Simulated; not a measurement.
# BiLi, HSE06 with spin-orbit coupling: a self-consistent calculation at fixed positions

Program: an electronic-structure code (development build), plane waves with its own PAW datasets. The cell is a known structure type with other elements put in, at an estimated volume. It was generated, and needn't be a real material.

## Input

Lengths are in Å, energies in eV and positions fractional. Keys for the starting density, mixing and convergence are left out.

```yaml
crystal:
  lattice:
    - [3.521251, 0.0, 0.0]
    - [0.0, 3.521251, 0.0]
    - [0.0, 0.0, 3.521251]
  atoms:
    - { symbol: Bi, position: [0.0, 0.0, 0.0] }
    - { symbol: Li, position: [0.5, 0.5, 0.5] }
kpoints:
  mp_grid: { grid: [3, 3, 3], shift: [0, 0, 0] }
magnetization:
  noncollinear: true
  spin_orbit: true
scf:
  occupations: { method: fermi_dirac }
hamiltonian:
  pseudopotentials: { kind: paw_fr }
  xc: hse06
basis:
  ecutwfc: 420
```

## Result

The hybrid ran on the mesh above. Its free energy and density were then corrected to a 5×5×5 mesh, by adding the change that a PBE run showed between the two meshes.

- Free energy: -12618.4291 eV per cell, -6309.2145 eV per atom (its zero depends on the PAW datasets)
- Valence electrons: 18
- k-points at the start of the run: 4
- Spin: spinor wavefunctions, with every site's spin moment under 0.01 μB

Electrons near each atom are the smooth valence density's integral over a sphere (radii in Å: Bi 1.40, Li 1.40). The spheres may overlap, only waves up to 11 Å⁻¹ are summed, and the values aren't ionic charges.

| Atom | Electrons |
|---|---|
| Bi 1 | 12.92 |
| Li 2 | 2.62 |

Long-wave Fourier components of the smooth valence density, as its integral over the cell times exp(-iG·r), in electrons:

| h k l | d, Å | Re | Im |
|---|---|---|---|
| 0 0 1 | 3.521 | 7.29 | 0.00 |
| 0 1 0 | 3.521 | 7.29 | 0.00 |
| 1 0 0 | 3.521 | 7.29 | 0.00 |
| 0 1 1 | 2.490 | 7.89 | 0.00 |
| 0 1 -1 | 2.490 | 7.89 | 0.00 |
| 1 0 1 | 2.490 | 7.89 | 0.00 |
| 1 0 -1 | 2.490 | 7.89 | 0.00 |
| 1 1 0 | 2.490 | 7.89 | 0.00 |
| 1 -1 0 | 2.490 | 7.89 | 0.00 |
| 1 1 1 | 2.033 | 2.98 | 0.00 |
| 1 1 -1 | 2.033 | 2.98 | 0.00 |
| 1 -1 1 | 2.033 | 2.98 | 0.00 |
| 1 -1 -1 | 2.033 | 2.98 | 0.00 |
| 0 0 2 | 1.761 | 4.75 | 0.00 |

This state isn't known to be the ground state.
